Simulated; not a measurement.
# Fe2C2N6, a composed functional: a self-consistent calculation at fixed positions

Program: an electronic-structure code (development build), plane waves with its own PAW datasets. The cell is a known structure type with other elements put in, at an estimated volume. It was generated, and needn't be a real material.

## Input

Lengths are in Å, energies in eV and positions fractional. Keys for the starting density, mixing and convergence are left out.

```yaml
crystal:
  lattice:
    - [2.31579279, 4.01106876, 0.0]
    - [-2.31579279, 4.01106876, 0.0]
    - [0.0, -2.6740428, 5.1137863]
  atoms:
    - { symbol: Fe, position: [0.0, 0.0, 0.0] }
    - { symbol: Fe, position: [0.5, 0.5, 0.5] }
    - { symbol: C, position: [0.25, 0.25, 0.75] }
    - { symbol: C, position: [0.75, 0.75, 0.25] }
    - { symbol: "N", position: [0.5114, 0.9886, 0.75] }
    - { symbol: "N", position: [0.25, 0.5114, 0.75] }
    - { symbol: "N", position: [0.9886, 0.25, 0.75] }
    - { symbol: "N", position: [0.4886, 0.0114, 0.25] }
    - { symbol: "N", position: [0.75, 0.4886, 0.25] }
    - { symbol: "N", position: [0.0114, 0.75, 0.25] }
kpoints:
  mp_grid: { grid: [5, 5, 4], shift: [0.0, 0.0, 0.5] }
magnetization:
  spin_polarized: false
scf:
  occupations: { method: fermi_dirac }
  lower_state_search: "off"
hamiltonian:
  pseudopotentials: { kind: paw }
  xc: { exchange: { rpbe: 0.87, slater: 0.13 }, correlation: pbe }
basis:
  ecutwfc: 420
```

## Result

- Free energy: -11734.0978 eV per cell, -1173.4098 eV per atom (its zero depends on the PAW datasets)
- Energy extrapolated to zero smearing: -11733.9333 eV per cell
- Valence electrons: 70
- k-points at the start of the run: 30
- Spin: not polarised

Electrons near each atom are the smooth valence density's integral over a sphere (radii in Å: Fe 1.40, C 1.06, N 1.02). The spheres may overlap, only waves up to 11 Å⁻¹ are summed, and the values aren't ionic charges.

| Atom | Electrons |
|---|---|
| Fe 1 | 15.54 |
| Fe 2 | 15.54 |
| C 3 | 6.55 |
| C 4 | 6.55 |
| N 5 | 5.27 |
| N 6 | 5.27 |
| N 7 | 5.27 |
| N 8 | 5.27 |
| N 9 | 5.27 |
| N 10 | 5.27 |

Long-wave Fourier components of the smooth valence density, as its integral over the cell times exp(-iG·r), in electrons:

| h k l | d, Å | Re | Im |
|---|---|---|---|
| 1 1 0 | 3.554 | 13.2 | 0.00 |
| 0 1 -1 | 3.554 | 13.2 | 0.00 |
| 1 0 -1 | 3.554 | 13.2 | 0.00 |
| 1 1 -2 | 2.772 | 30.8 | 0.00 |
| 0 1 1 | 2.772 | 30.8 | 0.00 |
| 1 0 1 | 2.772 | 30.8 | 0.00 |
| 0 0 2 | 2.557 | -0.62 | 0.00 |
| 1 2 -1 | 2.316 | 16.4 | 0.00 |
| 1 -1 0 | 2.316 | 16.4 | 0.00 |
| 2 1 -1 | 2.316 | 16.4 | 0.00 |
| 1 2 0 | 2.110 | -9.71 | 0.00 |
| 1 2 -2 | 2.110 | 9.71 | 0.00 |
| 1 -1 1 | 2.110 | -9.71 | 0.00 |
| 1 -1 -1 | 2.110 | 9.71 | 0.00 |

This state isn't known to be the ground state.
